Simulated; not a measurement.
# Ti2O2Cl2, B3LYP: a self-consistent calculation at fixed positions

Program: an electronic-structure code (development build), plane waves with its own PAW datasets. The cell is a known structure type with other elements put in, at an estimated volume. It was generated, and needn't be a real material.

## Input

Lengths are in Å, energies in eV and positions fractional. Keys for the starting density, mixing and convergence are left out.

```yaml
crystal:
  lattice:
    - [3.79779206, 0.0, 0.0]
    - [0.0, 3.17744281, 0.0]
    - [0.0, 0.0, 8.2188809]
  atoms:
    - { symbol: Ti, position: [0.25, 0.25, 0.102], spin: 1.0 }
    - { symbol: Ti, position: [0.75, 0.75, 0.898], spin: 1.0 }
    - { symbol: O, position: [0.25, 0.75, 0.965] }
    - { symbol: O, position: [0.75, 0.25, 0.035] }
    - { symbol: Cl, position: [0.25, 0.75, 0.32] }
    - { symbol: Cl, position: [0.75, 0.25, 0.68] }
kpoints:
  mp_grid: { grid: [5, 6, 3], shift: [0, 0, 0] }
magnetization:
  spin_polarized: true
scf:
  occupations: { method: cold, width: 0.1372 }
hamiltonian:
  pseudopotentials: { kind: paw }
  xc: b3lyp
basis:
  ecutwfc: 420
```

## Result

- Free energy: -8328.1055 eV per cell, -1388.0176 eV per atom (its zero depends on the PAW datasets)
- Energy extrapolated to zero smearing: -8328.1055 eV per cell
- Valence electrons: 50
- k-points at the start of the run: 24
- Spin: collinear
- Total spin moment of the cell: about 2.0 μB

Electrons near each atom are the smooth valence density's integral over a sphere (radii in Å: Ti 1.40, O 0.95, Cl 1.28). The spheres may overlap, only waves up to 11 Å⁻¹ are summed, and the values aren't ionic charges. The spin moments are the program's own, from other spheres that don't overlap.

| Atom | Electrons | Spin moment, μB |
|---|---|---|
| Ti 1 | 11.75 | 0.68 |
| Ti 2 | 11.75 | 0.68 |
| O 3 | 5.94 | 0.03 |
| O 4 | 5.94 | 0.03 |
| Cl 5 | 6.32 | 0.01 |
| Cl 6 | 6.32 | 0.01 |

Long-wave Fourier components of the smooth valence density, as its integral over the cell times exp(-iG·r), in electrons:

| h k l | d, Å | Re | Im |
|---|---|---|---|
| 0 0 1 | 8.219 | 23.4 | 0.00 |
| 0 0 2 | 4.109 | 8.22 | 0.00 |
| 1 0 1 | 3.447 | -15.0 | 0.00 |
| 1 0 -1 | 3.447 | 15.0 | 0.00 |
| 0 1 1 | 2.964 | -4.14 | 0.00 |
| 0 1 -1 | 2.964 | 4.14 | 0.00 |
| 1 0 2 | 2.789 | -4.75 | 0.00 |
| 1 0 -2 | 2.789 | 4.75 | 0.00 |
| 0 0 3 | 2.740 | 8.11 | 0.00 |
| 0 1 2 | 2.514 | -19.3 | 0.00 |
| 0 1 -2 | 2.514 | 19.3 | 0.00 |
| 1 1 0 | 2.437 | 0.53 | 0.00 |
| 1 -1 0 | 2.437 | -0.53 | 0.00 |
| 1 1 1 | 2.336 | -3.86 | -0.10 |

This state isn't known to be the ground state. A hybrid can settle in a wrong state on a partly filled d or f shell, so these values are doubtful.
